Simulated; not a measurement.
# BCGeH7, r2SCAN: a self-consistent calculation at fixed positions

Program: an electronic-structure code (development build), plane waves with its own PAW datasets. The system is an isolated atom, molecule or cluster in a periodic box.

## Input

Lengths are in Å, energies in eV and positions fractional. Keys for the starting density, mixing and convergence are left out.

```yaml
crystal:
  lattice:
    - [12.786096, 0.0, 0.0]
    - [0.0, 12.505963, 0.0]
    - [0.0, 0.0, 12.132935]
  atoms:
    - { symbol: B, position: [0.592106758, 0.417714364, 0.566563848] }
    - { symbol: C, position: [0.491856619, 0.421633986, 0.492475553] }
    - { symbol: Ge, position: [0.439309831, 0.564859487, 0.4785396] }
    - { symbol: H, position: [0.597828314, 0.480303715, 0.636008513] }
    - { symbol: H, position: [0.654602527, 0.353134348, 0.560141353] }
    - { symbol: H, position: [0.42842523, 0.365777524, 0.526035734] }
    - { symbol: H, position: [0.5101293, 0.389521129, 0.410957893] }
    - { symbol: H, position: [0.519874319, 0.646865652, 0.508059526] }
    - { symbol: H, position: [0.345397473, 0.583035341, 0.553494022] }
    - { symbol: H, position: [0.401588905, 0.588487305, 0.363991487] }
kpoints:
  mp_grid: { grid: [1, 1, 1], shift: [0.0, 0.0, 0.0] }
magnetization:
  spin_polarized: false
scf:
  occupations: { method: fixed }
  lower_state_search: "off"
hamiltonian:
  pseudopotentials: { kind: paw }
  xc: r2scan
basis:
  ecutwfc: 500
```

## Result

- Free energy: -4821.7557 eV per cell, -482.1756 eV per atom (its zero depends on the PAW datasets)
- Valence electrons: 28
- k-points at the start of the run: 1
- Spin: not polarised

Electrons near each atom are the smooth valence density's integral over a sphere (radii in Å: B 1.15, C 1.06, Ge 1.40, H 0.66). The spheres may overlap, only waves up to 11 Å⁻¹ are summed, and the values aren't ionic charges.

| Atom | Electrons |
|---|---|
| B 1 | 3.41 |
| C 2 | 4.44 |
| Ge 3 | 13.76 |
| H 4 | 0.84 |
| H 5 | 0.85 |
| H 6 | 0.79 |
| H 7 | 0.87 |
| H 8 | 0.72 |
| H 9 | 0.70 |
| H 10 | 0.72 |

Long-wave Fourier components of the smooth valence density, as its integral over the cell times exp(-iG·r), in electrons:

| h k l | d, Å | Re | Im |
|---|---|---|---|
| 1 0 0 | 12.786 | -24.4 | -3.94 |
| 0 1 0 | 12.506 | -23.6 | 1.75 |
| 0 0 1 | 12.133 | -25.8 | -0.45 |
| 1 1 0 | 8.940 | 24.4 | 2.01 |
| 1 -1 0 | 8.940 | 17.0 | 5.42 |
| 1 0 1 | 8.801 | 20.5 | 4.80 |
| 1 0 -1 | 8.801 | 24.7 | 3.13 |
| 0 1 1 | 8.708 | 23.3 | -1.32 |
| 0 1 -1 | 8.708 | 20.3 | -2.24 |
| 1 1 1 | 7.197 | -21.9 | -2.61 |
| 1 1 -1 | 7.197 | -23.1 | -1.43 |
| 1 -1 1 | 7.197 | -12.9 | -6.38 |
| 1 -1 -1 | 7.197 | -18.8 | -4.55 |
| 2 0 0 | 6.393 | 16.0 | 7.19 |

This state isn't known to be the ground state.
